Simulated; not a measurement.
# Sm2P4Ti2, PBE +U: a self-consistent calculation at fixed positions

Program: an electronic-structure code (development build), plane waves with its own PAW datasets. The cell is a known structure type with other elements put in, then strained and with its atoms displaced. It was generated, and needn't be a real material.

## Input

Lengths are in Å, energies in eV and positions fractional. Keys for the starting density, mixing and convergence are left out.

```yaml
crystal:
  lattice:
    - [0.006309, 3.927471, 0.012266]
    - [3.921929, 0.006309, -0.072441]
    - [2.147448, 1.935848, -10.050786]
  atoms:
    - { symbol: Sm, position: [0.081825, 0.118103, 0.770794], spin: 5.0 }
    - { symbol: Sm, position: [0.912299, 0.90345, 0.221766], spin: -5.0 }
    - { symbol: P, position: [0.359068, 0.362663, 0.319001] }
    - { symbol: P, position: [0.643396, 0.625962, 0.688419] }
    - { symbol: Ti, position: [0.727059, 0.239916, 0.518139], spin: 1.0 }
    - { symbol: Ti, position: [0.278085, 0.730135, 0.496392], spin: -1.0 }
    - { symbol: P, position: [0.507513, 0.013085, 0.991185] }
    - { symbol: P, position: [0.034468, 0.508899, 0.012425] }
kpoints:
  mp_grid: { grid: [5, 5, 2], shift: [0.0, 0.5, 0.0] }
magnetization:
  spin_polarized: true
scf:
  occupations: { method: fermi_dirac, width: 0.0937 }
hamiltonian:
  pseudopotentials: { kind: paw }
  xc: pbe
  hubbard:
    projectors: all-electron-ortho-atomic
    sites:
      - { species: Sm, l: f, u_eff: 4.7 }
      - { species: Ti, l: d, u_eff: 5.04 }
basis:
  ecutwfc: 420
```

## Result

- Free energy: -24507.3251 eV per cell, -3063.4156 eV per atom (its zero depends on the PAW datasets)
- Energy extrapolated to zero smearing: -24507.2581 eV per cell
- Valence electrons: 76
- k-points at the start of the run: 26
- Spin: collinear
- Total spin moment of the cell: about -0.7 μB

Electrons near each atom are the smooth valence density's integral over a sphere (radii in Å: Sm 1.40, P 1.39, Ti 1.40). The spheres may overlap, only waves up to 11 Å⁻¹ are summed, and the values aren't ionic charges. The spin moments are the program's own, from other spheres that don't overlap.

| Atom | Electrons | Spin moment, μB |
|---|---|---|
| Sm 1 | 13.82 | 5.31 |
| Sm 2 | 13.78 | -5.33 |
| P 3 | 4.66 | 0.04 |
| P 4 | 4.77 | -0.03 |
| Ti 5 | 10.97 | 1.19 |
| Ti 6 | 10.98 | -1.45 |
| P 7 | 4.30 | -0.01 |
| P 8 | 4.32 | -0.01 |

Long-wave Fourier components of the smooth valence density, as its integral over the cell times exp(-iG·r), in electrons:

| h k l | d, Å | Re | Im |
|---|---|---|---|
| 0 0 1 | 10.015 | -12.5 | 1.12 |
| 0 0 2 | 5.008 | -2.34 | -2.81 |
| 0 1 1 | 3.874 | 15.2 | -0.35 |
| 1 0 0 | 3.859 | 12.0 | -0.05 |
| 1 0 1 | 3.849 | 12.4 | -0.20 |
| 0 1 0 | 3.821 | 12.2 | -1.40 |
| 0 1 2 | 3.436 | -8.76 | 0.76 |
| 1 0 -1 | 3.395 | 1.01 | 0.17 |
| 1 0 2 | 3.376 | -8.79 | -2.05 |
| 0 0 3 | 3.338 | -15.5 | 1.09 |
| 0 1 -1 | 3.327 | -5.78 | 0.69 |
| 0 1 3 | 2.855 | -13.0 | 0.44 |
| 1 0 -2 | 2.813 | -20.4 | 0.19 |
| 1 0 3 | 2.796 | -15.3 | -1.81 |

A later search on this cell and these settings reached a lower state, so the state above isn't the ground state. An open f shell has many self-consistent states, and a run often ends in a higher one.
